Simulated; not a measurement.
# Sr4Sn2S7, r2SCAN: a self-consistent calculation at fixed positions

Program: an electronic-structure code (development build), plane waves with its own PAW datasets. The cell is a crystal's, with a point defect. It was generated, and needn't be a real material.

## Input

Lengths are in Å, energies in eV and positions fractional. Keys for the starting density, mixing and convergence are left out.

```yaml
crystal:
  lattice:
    - [-9.930553, -0.10088, -0.022611]
    - [-0.043921, -5.106045, 3.613521]
    - [0.060336, 5.070478, 3.56289]
  atoms:
    - { symbol: Sr, position: [0.984771, 0.218083, 0.210864] }
    - { symbol: Sr, position: [0.486886, 0.228482, 0.202861] }
    - { symbol: Sr, position: [0.759469, 0.48151, 0.852619] }
    - { symbol: Sr, position: [0.249502, 0.861665, 0.497141] }
    - { symbol: Sn, position: [0.747686, 0.890337, 0.447431] }
    - { symbol: Sn, position: [0.226936, 0.461889, 0.904509] }
    - { symbol: S, position: [0.935979, 0.1046, 0.64123] }
    - { symbol: S, position: [0.050056, 0.655157, 0.109723] }
    - { symbol: S, position: [0.5561, 0.089474, 0.635827] }
    - { symbol: S, position: [0.75303, 0.473878, 0.361378] }
    - { symbol: S, position: [0.238779, 0.363032, 0.512603] }
    - { symbol: S, position: [0.750571, 0.972435, 0.104259] }
    - { symbol: S, position: [0.239993, 0.105788, 0.962569] }
kpoints:
  mp_grid: { grid: [2, 3, 3], shift: [0.5, 0.5, 0.5] }
magnetization:
  spin_polarized: false
scf:
  occupations: { method: fermi_dirac }
  lower_state_search: "off"
hamiltonian:
  pseudopotentials: { kind: paw }
  xc: r2scan
basis:
  ecutwfc: 500
```

## Result

- Free energy: -32657.4300 eV per cell, -2512.1100 eV per atom (its zero depends on the PAW datasets)
- Energy extrapolated to zero smearing: -32657.4282 eV per cell
- Valence electrons: 110
- k-points at the start of the run: 9
- Spin: not polarised

Electrons near each atom are the smooth valence density's integral over a sphere (radii in Å: Sr 1.40, Sn 1.40, S 1.32). The spheres may overlap, only waves up to 11 Å⁻¹ are summed, and the values aren't ionic charges.

| Atom | Electrons |
|---|---|
| Sr 1 | 8.08 |
| Sr 2 | 8.00 |
| Sr 3 | 8.00 |
| Sr 4 | 7.99 |
| Sn 5 | 12.44 |
| Sn 6 | 12.55 |
| S 7 | 5.40 |
| S 8 | 5.47 |
| S 9 | 5.37 |
| S 10 | 5.39 |
| S 11 | 5.46 |
| S 12 | 5.49 |
| S 13 | 5.51 |

Long-wave Fourier components of the smooth valence density, as its integral over the cell times exp(-iG·r), in electrons:

| h k l | d, Å | Re | Im |
|---|---|---|---|
| 1 0 0 | 9.929 | 8.46 | 2.50 |
| 0 1 0 | 5.892 | 3.53 | -14.0 |
| 0 0 1 | 5.837 | -2.03 | -6.84 |
| 0 1 -1 | 5.087 | -17.4 | -2.12 |
| 1 1 0 | 5.085 | -11.0 | 13.2 |
| 1 0 -1 | 5.066 | -3.58 | -9.18 |
| 1 -1 0 | 5.049 | 2.10 | 8.24 |
| 1 0 1 | 4.998 | 13.1 | -12.5 |
| 2 0 0 | 4.965 | -29.6 | -3.40 |
| 1 1 -1 | 4.566 | -6.60 | 2.04 |
| 1 -1 1 | 4.490 | -3.25 | -3.88 |
| 2 1 0 | 3.812 | 11.0 | -11.6 |
| 2 0 -1 | 3.811 | 3.79 | 9.04 |
| 2 -1 0 | 3.782 | 4.54 | 17.6 |

This state isn't known to be the ground state.
